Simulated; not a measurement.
# Rh4Sb4, r2SCAN: a self-consistent calculation at fixed positions

Program: an electronic-structure code (development build), plane waves with its own PAW datasets. The cell is a slab in vacuum. It was generated, and needn't be a real material.

## Input

Lengths are in Å, energies in eV and positions fractional. Keys for the starting density, mixing and convergence are left out.

```yaml
crystal:
  lattice:
    - [6.969722, 0.0, 0.0]
    - [0.224543, 6.336878, 0.0]
    - [0.0, 0.0, 19.50956735]
  atoms:
    - { symbol: Rh, position: [0.005706, 0.19403, 0.43568368] }
    - { symbol: Rh, position: [0.176593, 0.805611, 0.52070797] }
    - { symbol: Rh, position: [0.534382, 0.700186, 0.43693704] }
    - { symbol: Rh, position: [0.666861, 0.308576, 0.52277652] }
    - { symbol: Sb, position: [0.906577, 0.576652, 0.46239292] }
    - { symbol: Sb, position: [0.30442, 0.42304, 0.48927171] }
    - { symbol: Sb, position: [0.962859, 0.106006, 0.56431633] }
    - { symbol: Sb, position: [0.519442, 0.892363, 0.55545144] }
kpoints:
  mp_grid: { grid: [3, 3, 1], shift: [0.5, 0.5, 0.0] }
magnetization:
  spin_polarized: false
scf:
  occupations: { method: fermi_dirac }
  lower_state_search: "off"
hamiltonian:
  pseudopotentials: { kind: paw }
  xc: r2scan
efield:
  axis: 3
  dipole_correction: true
basis:
  ecutwfc: 500
```

## Result

- Free energy: -51652.7944 eV per cell, -6456.5993 eV per atom (its zero depends on the PAW datasets)
- Energy extrapolated to zero smearing: -51652.6760 eV per cell
- Valence electrons: 128
- k-points at the start of the run: 5
- Spin: not polarised

Electrons near each atom are the smooth valence density's integral over a sphere (radii in Å: Rh 1.40, Sb 1.40). The spheres may overlap, only waves up to 11 Å⁻¹ are summed, and the values aren't ionic charges.

| Atom | Electrons |
|---|---|
| Rh 1 | 16.13 |
| Rh 2 | 16.32 |
| Rh 3 | 16.10 |
| Rh 4 | 16.17 |
| Sb 5 | 13.14 |
| Sb 6 | 13.12 |
| Sb 7 | 13.15 |
| Sb 8 | 13.03 |

Long-wave Fourier components of the smooth valence density, as its integral over the cell times exp(-iG·r), in electrons:

| h k l | d, Å | Re | Im |
|---|---|---|---|
| 0 0 1 | 19.510 | -121 | -2.08 |
| 0 0 2 | 9.755 | 101 | 3.55 |
| 1 0 0 | 6.965 | 5.85 | 1.84 |
| 1 0 1 | 6.560 | -5.10 | -3.22 |
| 1 0 -1 | 6.560 | -5.25 | 1.05 |
| 0 0 3 | 6.503 | -73.2 | -3.91 |
| 0 1 0 | 6.337 | -2.45 | 0.39 |
| 0 1 1 | 6.027 | 4.94 | 9.99 |
| 0 1 -1 | 6.027 | 2.05 | -10.9 |
| 1 0 2 | 5.669 | 3.20 | 3.16 |
| 1 0 -2 | 5.669 | 3.52 | -5.12 |
| 0 1 2 | 5.314 | -8.87 | -18.4 |
| 0 1 -2 | 5.314 | -3.72 | 19.5 |
| 0 0 4 | 4.877 | 43.5 | 2.94 |

This state isn't known to be the ground state.
